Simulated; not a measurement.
# Ru8Zr4, a composed functional: a self-consistent calculation at fixed positions

Program: an electronic-structure code (development build), plane waves with its own PAW datasets. The cell is a crystal's, with a point defect. It was generated, and needn't be a real material.

## Input

Lengths are in Å, energies in eV and positions fractional. Keys for the starting density, mixing and convergence are left out.

```yaml
crystal:
  lattice:
    - [5.142831, 0.055929, -0.04225]
    - [-2.52298, 4.527443, -0.027448]
    - [-0.069929, -0.092832, 8.600575]
  atoms:
    - { symbol: Ru, position: [0.35119, 0.655618, 0.041656] }
    - { symbol: Zr, position: [0.708619, 0.320098, 0.583352] }
    - { symbol: Zr, position: [0.312458, 0.614322, 0.45967] }
    - { symbol: Zr, position: [0.61005, 0.279799, 0.942559] }
    - { symbol: Ru, position: [0.853035, 0.712397, 0.259276] }
    - { symbol: Ru, position: [0.153793, 0.858035, 0.734023] }
    - { symbol: Ru, position: [0.355534, 0.19818, 0.244895] }
    - { symbol: Ru, position: [0.185542, 0.334428, 0.732397] }
    - { symbol: Ru, position: [0.795691, 0.152178, 0.240745] }
    - { symbol: Zr, position: [0.658545, 0.799345, 0.755385] }
    - { symbol: Ru, position: [0.024721, 0.967983, 0.980504] }
    - { symbol: Ru, position: [0.009223, 0.003484, 0.493661] }
kpoints:
  mp_grid: { grid: [4, 4, 2], shift: [0.5, 0.5, 0.0] }
magnetization:
  spin_polarized: false
scf:
  occupations: { method: fermi_dirac }
  lower_state_search: "off"
hamiltonian:
  pseudopotentials: { kind: paw }
  xc: { exchange: { slater: 0.89, rpw86: 0.11 }, correlation: pbe }
basis:
  ecutwfc: 420
```

## Result

- Free energy: -62075.7788 eV per cell, -5172.9816 eV per atom (its zero depends on the PAW datasets)
- Energy extrapolated to zero smearing: -62075.5498 eV per cell
- Valence electrons: 176
- k-points at the start of the run: 16
- Spin: not polarised

Electrons near each atom are the smooth valence density's integral over a sphere (radii in Å: Ru 1.40, Zr 1.40). The spheres may overlap, only waves up to 11 Å⁻¹ are summed, and the values aren't ionic charges.

| Atom | Electrons |
|---|---|
| Ru 1 | 14.77 |
| Zr 2 | 10.15 |
| Zr 3 | 10.09 |
| Zr 4 | 10.09 |
| Ru 5 | 15.27 |
| Ru 6 | 15.76 |
| Ru 7 | 15.25 |
| Ru 8 | 15.63 |
| Ru 9 | 15.24 |
| Zr 10 | 10.78 |
| Ru 11 | 15.36 |
| Ru 12 | 15.53 |

Long-wave Fourier components of the smooth valence density, as its integral over the cell times exp(-iG·r), in electrons:

| h k l | d, Å | Re | Im |
|---|---|---|---|
| 0 0 1 | 8.598 | 2.31 | -0.26 |
| 0 1 0 | 4.554 | 18.9 | -0.64 |
| 1 0 0 | 4.519 | 16.5 | -9.70 |
| 1 -1 0 | 4.437 | 23.2 | -3.43 |
| 0 0 2 | 4.299 | -16.7 | -5.32 |
| 0 1 -1 | 4.060 | 7.41 | 7.08 |
| 1 0 -1 | 4.041 | -25.8 | -7.42 |
| 0 1 1 | 3.990 | -4.95 | 2.97 |
| 1 0 1 | 3.960 | 5.98 | 1.27 |
| 1 -1 -1 | 3.949 | 2.32 | -1.25 |
| 1 -1 1 | 3.938 | -5.39 | -0.77 |
| 0 1 -2 | 3.160 | 1.30 | 3.68 |
| 1 0 -2 | 3.154 | 1.86 | -7.65 |
| 0 1 2 | 3.094 | -3.78 | 11.8 |

This state isn't known to be the ground state.
